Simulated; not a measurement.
# Eu2As2Mn2F2, BLYP: a self-consistent calculation at fixed positions

Program: an electronic-structure code (development build), plane waves with its own PAW datasets. The cell is strained, with displaced atoms. It was generated, and needn't be a real material.

## Input

Lengths are in Å, energies in eV and positions fractional. Keys for the starting density, mixing and convergence are left out.

```yaml
crystal:
  lattice:
    - [4.298632, 0.123324, -0.024956]
    - [0.123324, 4.353234, 0.081441]
    - [-0.054993, 0.179463, 9.056919]
  atoms:
    - { symbol: Eu, position: [0.587947, 0.059575, 0.303335] }
    - { symbol: Eu, position: [0.018753, 0.510408, 0.652855] }
    - { symbol: As, position: [0.95541, 0.446398, 0.173055] }
    - { symbol: As, position: [0.521664, 0.952653, 0.884507] }
    - { symbol: Mn, position: [0.986907, 0.98441, 0.979645] }
    - { symbol: Mn, position: [0.502049, 0.470801, 0.021896] }
    - { symbol: F, position: [0.469292, 0.555471, 0.483916] }
    - { symbol: F, position: [0.962921, 0.025205, 0.476438] }
kpoints:
  mp_grid: { grid: [4, 4, 2], shift: [0.5, 0.0, 0.5] }
magnetization:
  spin_polarized: false
scf:
  occupations: { method: gaussian, width: 0.2395 }
  lower_state_search: "off"
hamiltonian:
  pseudopotentials: { kind: paw }
  xc: blyp
basis:
  ecutwfc: 420
```

## Result

- Free energy: -36735.2737 eV per cell, -4591.9092 eV per atom (its zero depends on the PAW datasets)
- Energy extrapolated to zero smearing: -36734.8152 eV per cell
- Valence electrons: 108
- k-points at the start of the run: 16
- Spin: not polarised

Electrons near each atom are the smooth valence density's integral over a sphere (radii in Å: Eu 1.40, As 1.40, Mn 1.40, F 0.96). The spheres may overlap, only waves up to 11 Å⁻¹ are summed, and the values aren't ionic charges.

| Atom | Electrons |
|---|---|
| Eu 1 | 14.79 |
| Eu 2 | 14.62 |
| As 3 | 14.24 |
| As 4 | 14.39 |
| Mn 5 | 14.52 |
| Mn 6 | 14.48 |
| F 7 | 6.67 |
| F 8 | 6.70 |

Long-wave Fourier components of the smooth valence density, as its integral over the cell times exp(-iG·r), in electrons:

| h k l | d, Å | Re | Im |
|---|---|---|---|
| 0 0 1 | 9.051 | 18.1 | -7.02 |
| 0 0 2 | 4.526 | 16.6 | 1.01 |
| 0 1 0 | 4.345 | -0.27 | -4.14 |
| 1 0 0 | 4.293 | 1.31 | 11.6 |
| 0 1 1 | 3.978 | -4.62 | -0.28 |
| 1 0 -1 | 3.899 | -15.5 | -1.83 |
| 0 1 -1 | 3.859 | 17.0 | -0.68 |
| 1 0 1 | 3.859 | 1.99 | 6.55 |
| 0 1 2 | 3.197 | -0.71 | 45.0 |
| 1 1 0 | 3.146 | -2.29 | 5.47 |
| 1 0 -2 | 3.136 | -0.05 | 22.9 |
| 1 0 2 | 3.094 | -7.47 | -30.6 |
| 0 1 -2 | 3.075 | 7.00 | -33.5 |
| 0 0 3 | 3.017 | 10.6 | 13.0 |

This state isn't known to be the ground state.
